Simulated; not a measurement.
# HgAs2O6, a composed functional: a self-consistent calculation at fixed positions

Program: an electronic-structure code (development build), plane waves with its own PAW datasets. The cell matches entry 8101392 of the Crystallography Open Database, at 1.029 times its volume per atom.

## Input

Lengths are in Å, energies in eV and positions fractional. Keys for the starting density, mixing and convergence are left out.

```yaml
crystal:
  lattice:
    - [4.896154, 0.0, 0.0]
    - [-2.448077, 4.240198, 0.0]
    - [0.0, 0.0, 5.032534]
  atoms:
    - { symbol: Hg, position: [0.0, 0.0, 0.0] }
    - { symbol: As, position: [0.3333, 0.6667, 0.5] }
    - { symbol: As, position: [0.6667, 0.3333, 0.5] }
    - { symbol: O, position: [0.38, 0.0, 0.2955] }
    - { symbol: O, position: [0.0, 0.38, 0.2955] }
    - { symbol: O, position: [0.62, 0.62, 0.2955] }
    - { symbol: O, position: [0.0, 0.62, 0.7045] }
    - { symbol: O, position: [0.62, 0.0, 0.7045] }
    - { symbol: O, position: [0.38, 0.38, 0.7045] }
kpoints:
  mp_grid: { grid: [4, 4, 4], shift: [0.0, 0.0, 0.0] }
magnetization:
  spin_polarized: false
scf:
  occupations: { method: tetrahedron }
  lower_state_search: "off"
hamiltonian:
  pseudopotentials: { kind: paw }
  xc: { exchange: { b88: 0.15, pbe: 0.85 }, correlation: lyp }
basis:
  ecutwfc: 420
```

## Result

- Free energy: -26923.7035 eV per cell, -2991.5226 eV per atom (its zero depends on the PAW datasets)
- Valence electrons: 86
- k-points at the start of the run: 24
- Spin: not polarised

Electrons near each atom are the smooth valence density's integral over a sphere (radii in Å: Hg 1.40, As 1.40, O 0.95). The spheres may overlap, only waves up to 11 Å⁻¹ are summed, and the values aren't ionic charges.

| Atom | Electrons |
|---|---|
| Hg 1 | 18.36 |
| As 2 | 16.09 |
| As 3 | 16.09 |
| O 4 | 5.78 |
| O 5 | 5.78 |
| O 6 | 5.78 |
| O 7 | 5.78 |
| O 8 | 5.78 |
| O 9 | 5.78 |

Long-wave Fourier components of the smooth valence density, as its integral over the cell times exp(-iG·r), in electrons:

| h k l | d, Å | Re | Im |
|---|---|---|---|
| 0 0 1 | 5.032 | -17.5 | 0.00 |
| 0 1 0 | 4.240 | -0.98 | 0.00 |
| 1 0 0 | 4.240 | -0.98 | 0.00 |
| 1 -1 0 | 4.240 | -0.99 | 0.00 |
| 0 1 1 | 3.243 | 24.6 | 0.00 |
| 0 1 -1 | 3.243 | 24.6 | 0.00 |
| 1 0 1 | 3.243 | 24.6 | 0.00 |
| 1 0 -1 | 3.243 | 24.6 | 0.00 |
| 1 -1 1 | 3.243 | 24.6 | 0.00 |
| 1 -1 -1 | 3.243 | 24.6 | 0.00 |
| 0 0 2 | 2.516 | 8.43 | 0.00 |
| 1 1 0 | 2.448 | 16.6 | 0.00 |
| 1 -2 0 | 2.448 | 16.6 | 0.00 |
| 2 -1 0 | 2.448 | 16.6 | 0.00 |

This state isn't known to be the ground state.
